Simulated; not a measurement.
# Cr4C8Cd2, a composed functional: a self-consistent calculation at fixed positions

Program: an electronic-structure code (development build), plane waves with its own PAW datasets. The cell is disordered. It was generated, and needn't be a real material.

## Input

Lengths are in Å, energies in eV and positions fractional. Keys for the starting density, mixing and convergence are left out.

```yaml
crystal:
  lattice:
    - [5.678265, 1.328102, -0.987816]
    - [0.213517, 5.649746, -0.470278]
    - [0.384069, 0.053547, 5.052568]
  atoms:
    - { symbol: Cr, position: [0.394922, 0.334897, 0.613386] }
    - { symbol: Cr, position: [0.069143, 0.233674, 0.258873] }
    - { symbol: Cr, position: [0.946737, 0.813709, 0.253522] }
    - { symbol: Cr, position: [0.702563, 0.896183, 0.683503] }
    - { symbol: C, position: [0.272879, 0.969091, 0.610514] }
    - { symbol: C, position: [0.101495, 0.688926, 0.663731] }
    - { symbol: C, position: [0.27892, 0.521106, 0.212281] }
    - { symbol: C, position: [0.416842, 0.873566, 0.942776] }
    - { symbol: C, position: [0.036565, 0.970275, 0.886894] }
    - { symbol: C, position: [0.636025, 0.547239, 0.484348] }
    - { symbol: C, position: [0.589152, 0.549191, 0.898924] }
    - { symbol: C, position: [0.401451, 0.787028, 0.313861] }
    - { symbol: Cd, position: [0.571291, 0.182936, 0.126551] }
    - { symbol: Cd, position: [0.957467, 0.368986, 0.758923] }
kpoints:
  mp_grid: { grid: [3, 4, 4], shift: [0.0, 0.5, 0.0] }
magnetization:
  spin_polarized: false
scf:
  occupations: { method: fermi_dirac, width: 0.0401 }
  lower_state_search: "off"
hamiltonian:
  pseudopotentials: { kind: paw }
  xc: { exchange: r2scan, correlation: pbe }
basis:
  ecutwfc: 500
```

## Result

- Free energy: -32046.7394 eV per cell, -2289.0528 eV per atom (its zero depends on the PAW datasets)
- Energy extrapolated to zero smearing: -32046.7049 eV per cell
- Valence electrons: 128
- k-points at the start of the run: 24
- Spin: not polarised

Electrons near each atom are the smooth valence density's integral over a sphere (radii in Å: Cr 1.40, C 1.06, Cd 1.40). The spheres may overlap, only waves up to 11 Å⁻¹ are summed, and the values aren't ionic charges.

| Atom | Electrons |
|---|---|
| Cr 1 | 13.44 |
| Cr 2 | 13.15 |
| Cr 3 | 13.21 |
| Cr 4 | 13.36 |
| C 5 | 3.52 |
| C 6 | 3.50 |
| C 7 | 3.52 |
| C 8 | 3.51 |
| C 9 | 3.55 |
| C 10 | 3.50 |
| C 11 | 3.45 |
| C 12 | 3.48 |
| Cd 13 | 19.01 |
| Cd 14 | 19.05 |

Long-wave Fourier components of the smooth valence density, as its integral over the cell times exp(-iG·r), in electrons:

| h k l | d, Å | Re | Im |
|---|---|---|---|
| 1 0 0 | 5.673 | 4.69 | 6.60 |
| 0 1 0 | 5.451 | 3.37 | -20.3 |
| 0 0 1 | 5.041 | -1.70 | 3.35 |
| 1 1 0 | 4.597 | -12.3 | 12.4 |
| 1 0 -1 | 3.918 | 3.77 | 5.70 |
| 0 1 -1 | 3.789 | 6.94 | 5.61 |
| 1 0 1 | 3.634 | -8.26 | 6.42 |
| 0 1 1 | 3.619 | 5.53 | -17.8 |
| 1 1 -1 | 3.580 | -8.20 | 12.0 |
| 1 -1 0 | 3.489 | 1.19 | 3.49 |
| 1 1 1 | 3.239 | 18.4 | -10.9 |
| 1 -1 -1 | 2.892 | -2.96 | 1.35 |
| 2 1 0 | 2.849 | -11.9 | -29.7 |
| 1 -1 1 | 2.847 | -25.4 | -9.22 |

This state isn't known to be the ground state.
